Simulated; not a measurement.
# ORh2, PBE +U: a self-consistent calculation at fixed positions

Program: an electronic-structure code (development build), plane waves with its own PAW datasets. The cell is a known structure type with other elements put in, at an estimated volume. It was generated, and needn't be a real material.

## Input

Lengths are in Å, energies in eV and positions fractional. Keys for the starting density, mixing and convergence are left out.

```yaml
crystal:
  lattice:
    - [0.0, 2.39927156, 2.39927156]
    - [2.39927156, 0.0, 2.39927156]
    - [2.39927156, 2.39927156, 0.0]
  atoms:
    - { symbol: O, position: [0.0, 0.0, 0.0] }
    - { symbol: Rh, position: [0.25, 0.25, 0.25] }
    - { symbol: Rh, position: [0.75, 0.75, 0.75] }
kpoints:
  mp_grid: { grid: [6, 6, 6], shift: [0.0, 0.0, 0.0] }
magnetization:
  spin_polarized: false
scf:
  occupations: { method: tetrahedron }
hamiltonian:
  pseudopotentials: { kind: paw }
  xc: pbe
  hubbard:
    projectors: all-electron-ortho-atomic
    sites: [{ species: Rh, l: d, u_eff: 1.62 }]
basis:
  ecutwfc: 420
```

## Result

- Free energy: -13362.6418 eV per cell, -4454.2139 eV per atom (its zero depends on the PAW datasets)
- Valence electrons: 40
- k-points at the start of the run: 16
- Spin: not polarised

Electrons near each atom are the smooth valence density's integral over a sphere (radii in Å: O 0.95, Rh 1.40). The spheres may overlap, only waves up to 11 Å⁻¹ are summed, and the values aren't ionic charges.

| Atom | Electrons |
|---|---|
| O 1 | 5.89 |
| Rh 2 | 17.42 |
| Rh 3 | 17.42 |

Eigenvalues of the Hubbard occupation matrices (for one spin):

- Rh 2 4d: 0.79 0.79 0.83 0.83 0.83
- Rh 3 4d: 0.79 0.79 0.83 0.83 0.83

Long-wave Fourier components of the smooth valence density, as its integral over the cell times exp(-iG·r), in electrons:

| h k l | d, Å | Re | Im |
|---|---|---|---|
| 0 0 1 | 2.770 | 4.03 | 0.00 |
| 0 1 0 | 2.770 | 4.03 | 0.00 |
| 1 0 0 | 2.770 | 4.03 | 0.00 |
| 1 1 1 | 2.770 | 4.03 | 0.00 |
| 0 1 1 | 2.399 | -13.6 | 0.00 |
| 1 0 1 | 2.399 | -13.6 | 0.00 |
| 1 1 0 | 2.399 | -13.6 | 0.00 |
| 0 1 -1 | 1.696 | 12.4 | 0.00 |
| 1 0 -1 | 1.696 | 12.4 | 0.00 |
| 1 1 2 | 1.696 | 12.4 | 0.00 |
| 1 -1 0 | 1.696 | 12.4 | 0.00 |
| 1 2 1 | 1.696 | 12.4 | 0.00 |
| 2 1 1 | 1.696 | 12.4 | 0.00 |
| 1 1 -1 | 1.447 | 1.68 | 0.00 |

This state isn't known to be the ground state.
